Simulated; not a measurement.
# InErAg2, PBE: a self-consistent calculation at fixed positions

Program: an electronic-structure code (development build), plane waves with its own PAW datasets. The cell is a crystal's, with a point defect. It was generated, and needn't be a real material.

## Input

Lengths are in Å, energies in eV and positions fractional. Keys for the starting density, mixing and convergence are left out.

```yaml
crystal:
  lattice:
    - [-0.053669, 3.457122, 3.541609]
    - [3.623221, -0.069669, 3.557609]
    - [3.519015, 3.368916, 0.034537]
  atoms:
    - { symbol: In, position: [0.021002, 0.974811, 0.07221] }
    - { symbol: Er, position: [0.49112, 0.50727, 0.533961] }
    - { symbol: Ag, position: [0.196225, 0.192283, 0.27328] }
    - { symbol: Ag, position: [0.721009, 0.7853, 0.769231] }
kpoints:
  mp_grid: { grid: [5, 4, 5], shift: [0.0, 0.0, 0.5] }
magnetization:
  spin_polarized: false
scf:
  occupations: { method: cold, width: 0.0795 }
  lower_state_search: "off"
hamiltonian:
  pseudopotentials: { kind: paw }
  xc: pbe
basis:
  ecutwfc: 420
```

## Result

- Free energy: -32865.0348 eV per cell, -8216.2587 eV per atom (its zero depends on the PAW datasets)
- Energy extrapolated to zero smearing: -32865.0431 eV per cell
- Valence electrons: 73
- k-points at the start of the run: 51
- Spin: not polarised

Electrons near each atom are the smooth valence density's integral over a sphere (radii in Å: In 1.40, Er 1.40, Ag 1.40). The spheres may overlap, only waves up to 11 Å⁻¹ are summed, and the values aren't ionic charges.

| Atom | Electrons |
|---|---|
| In 1 | 11.58 |
| Er 2 | 20.02 |
| Ag 3 | 18.22 |
| Ag 4 | 18.11 |

Long-wave Fourier components of the smooth valence density, as its integral over the cell times exp(-iG·r), in electrons:

| h k l | d, Å | Re | Im |
|---|---|---|---|
| 0 1 0 | 4.141 | 0.93 | 2.93 |
| 1 0 0 | 4.118 | -5.47 | -1.59 |
| 1 1 1 | 4.034 | -18.4 | -2.50 |
| 0 0 1 | 3.982 | -8.55 | -0.44 |
| 0 1 1 | 3.595 | -3.23 | -4.97 |
| 1 1 0 | 3.532 | -0.14 | -8.12 |
| 1 0 1 | 3.445 | -4.76 | -10.6 |
| 1 -1 0 | 2.545 | 40.0 | 3.53 |
| 1 2 1 | 2.538 | 35.4 | -0.25 |
| 1 0 -1 | 2.502 | 38.1 | 13.6 |
| 2 1 1 | 2.473 | 35.1 | 3.43 |
| 0 1 -1 | 2.459 | 37.3 | 9.73 |
| 1 1 2 | 2.433 | 35.0 | -8.45 |
| 0 2 1 | 2.191 | -15.7 | 2.58 |

This state isn't known to be the ground state.
